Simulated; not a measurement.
# TiO2H2, r2SCAN with spin-orbit coupling: a self-consistent calculation at fixed positions

Program: an electronic-structure code (development build), plane waves with its own PAW datasets. The cell is a known structure type with other elements put in, at an estimated volume. It was generated, and needn't be a real material.

## Input

Lengths are in Å, energies in eV and positions fractional. Keys for the starting density, mixing and convergence are left out.

```yaml
crystal:
  lattice:
    - [1.543874, 2.674079, 0.0]
    - [-3.087759, 0.0, 0.0]
    - [0.0, 0.0, 4.676257]
  atoms:
    - { symbol: Ti, position: [0.0, 0.0, 0.0], spin: 1, spin_axis: [0.0, 0.0, 1.0] }
    - { symbol: O, position: [0.66667, 0.33334, 0.2203] }
    - { symbol: O, position: [0.33333, 0.66666, 0.7797] }
    - { symbol: H, position: [0.66667, 0.33334, 0.413] }
    - { symbol: H, position: [0.33333, 0.66666, 0.587] }
kpoints:
  mp_grid: { grid: [7, 7, 4], shift: [0.0, 0.0, 0.5] }
magnetization:
  noncollinear: true
  spin_orbit: true
scf:
  occupations: { method: gaussian, width: 0.0595 }
hamiltonian:
  pseudopotentials: { kind: paw_fr }
  xc: r2scan
basis:
  ecutwfc: 500
```

## Result

- Free energy: -3674.4550 eV per cell, -734.8910 eV per atom (its zero depends on the PAW datasets)
- Energy extrapolated to zero smearing: -3674.4541 eV per cell
- Valence electrons: 26
- k-points at the start of the run: 24
- Spin: spinor wavefunctions
- Total spin moment of the cell: about (0.0, 0.0, 2.0) μB

Electrons near each atom are the smooth valence density's integral over a sphere (radii in Å: Ti 1.40, O 0.95, H 0.66). The spheres may overlap, only waves up to 11 Å⁻¹ are summed, and the values aren't ionic charges. The spin moments are the program's own, under a smooth weight round each atom that overlaps its neighbours', so an atom can show some of a neighbour's spin and they needn't add up to the total.

| Atom | Electrons | Spin moment (x, y, z), μB |
|---|---|---|
| Ti 1 | 11.64 | 0.00, 0.00, 1.42 |
| O 2 | 6.05 | 0.00, 0.00, 0.26 |
| O 3 | 6.05 | 0.00, 0.00, 0.26 |
| H 4 | 1.26 | 0.00, 0.00, 0.09 |
| H 5 | 1.26 | 0.00, 0.00, 0.09 |

Long-wave Fourier components of the smooth valence density, as its integral over the cell times exp(-iG·r), in electrons:

| h k l | d, Å | Re | Im |
|---|---|---|---|
| 0 0 1 | 4.676 | 10.3 | 0.00 |
| 0 1 0 | 2.674 | 2.16 | 0.00 |
| 1 0 0 | 2.674 | 2.16 | 0.00 |
| 1 -1 0 | 2.674 | 2.16 | 0.00 |
| 0 0 2 | 2.338 | -0.84 | 0.00 |
| 1 0 1 | 2.321 | 12.2 | 0.00 |
| 1 0 -1 | 2.321 | -1.10 | 0.00 |
| 0 1 1 | 2.321 | -1.10 | 0.00 |
| 0 1 -1 | 2.321 | 12.2 | 0.00 |
| 1 -1 1 | 2.321 | -1.10 | 0.00 |
| 1 -1 -1 | 2.321 | 12.2 | 0.00 |
| 0 1 2 | 1.760 | 5.22 | 0.00 |
| 0 1 -2 | 1.760 | 7.44 | 0.00 |
| 1 0 2 | 1.760 | 7.44 | 0.00 |

This state isn't known to be the ground state.
